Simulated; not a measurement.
# MnGaNi2, a composed functional: a self-consistent calculation at fixed positions

Program: an electronic-structure code (development build), plane waves with its own PAW datasets. The cell is a known structure type with other elements put in, at an estimated volume. It was generated, and needn't be a real material.

## Input

Lengths are in Å, energies in eV and positions fractional. Keys for the starting density, mixing and convergence are left out.

```yaml
crystal:
  lattice:
    - [0.0, 3.026047, 3.026047]
    - [3.026047, 0.0, 3.026047]
    - [3.026047, 3.026047, 0.0]
  atoms:
    - { symbol: Mn, position: [0.5, 0.5, 0.5] }
    - { symbol: Ga, position: [0.0, 0.0, 0.0] }
    - { symbol: Ni, position: [0.25, 0.25, 0.25] }
    - { symbol: Ni, position: [0.75, 0.75, 0.75] }
kpoints:
  mp_grid: { grid: [5, 5, 5], shift: [0.0, 0.0, 0.0] }
magnetization:
  spin_polarized: false
scf:
  occupations: { method: fermi_dirac }
  lower_state_search: "off"
hamiltonian:
  pseudopotentials: { kind: paw }
  xc:
    exchange: { pbe: { weight: 1.0, kappa: 0.461, mu: 0.1083 } }
    correlation: pbesol
basis:
  ecutwfc: 420
```

## Result

- Free energy: -19186.6751 eV per cell, -4796.6688 eV per atom (its zero depends on the PAW datasets)
- Energy extrapolated to zero smearing: -19186.5107 eV per cell
- Valence electrons: 64
- k-points at the start of the run: 10
- Spin: not polarised

Electrons near each atom are the smooth valence density's integral over a sphere (radii in Å: Mn 1.40, Ga 1.40, Ni 1.38). The spheres may overlap, only waves up to 11 Å⁻¹ are summed, and the values aren't ionic charges.

| Atom | Electrons |
|---|---|
| Mn 1 | 14.39 |
| Ga 2 | 12.15 |
| Ni 3 | 17.60 |
| Ni 4 | 17.60 |

Long-wave Fourier components of the smooth valence density, as its integral over the cell times exp(-iG·r), in electrons:

| h k l | d, Å | Re | Im |
|---|---|---|---|
| 0 0 1 | 3.494 | -1.51 | 0.00 |
| 0 1 0 | 3.494 | -1.51 | 0.00 |
| 1 0 0 | 3.494 | -1.51 | 0.00 |
| 1 1 1 | 3.494 | -1.51 | 0.00 |
| 0 1 1 | 3.026 | -7.79 | 0.00 |
| 1 0 1 | 3.026 | -7.79 | 0.00 |
| 1 1 0 | 3.026 | -7.79 | 0.00 |
| 1 2 1 | 2.140 | 37.3 | 0.00 |
| 2 1 1 | 2.140 | 37.3 | 0.00 |
| 0 1 -1 | 2.140 | 37.3 | 0.00 |
| 1 0 -1 | 2.140 | 37.3 | 0.00 |
| 1 1 2 | 2.140 | 37.3 | 0.00 |
| 1 -1 0 | 2.140 | 37.3 | 0.00 |
| 1 1 -1 | 1.825 | -0.32 | 0.00 |

This state isn't known to be the ground state.
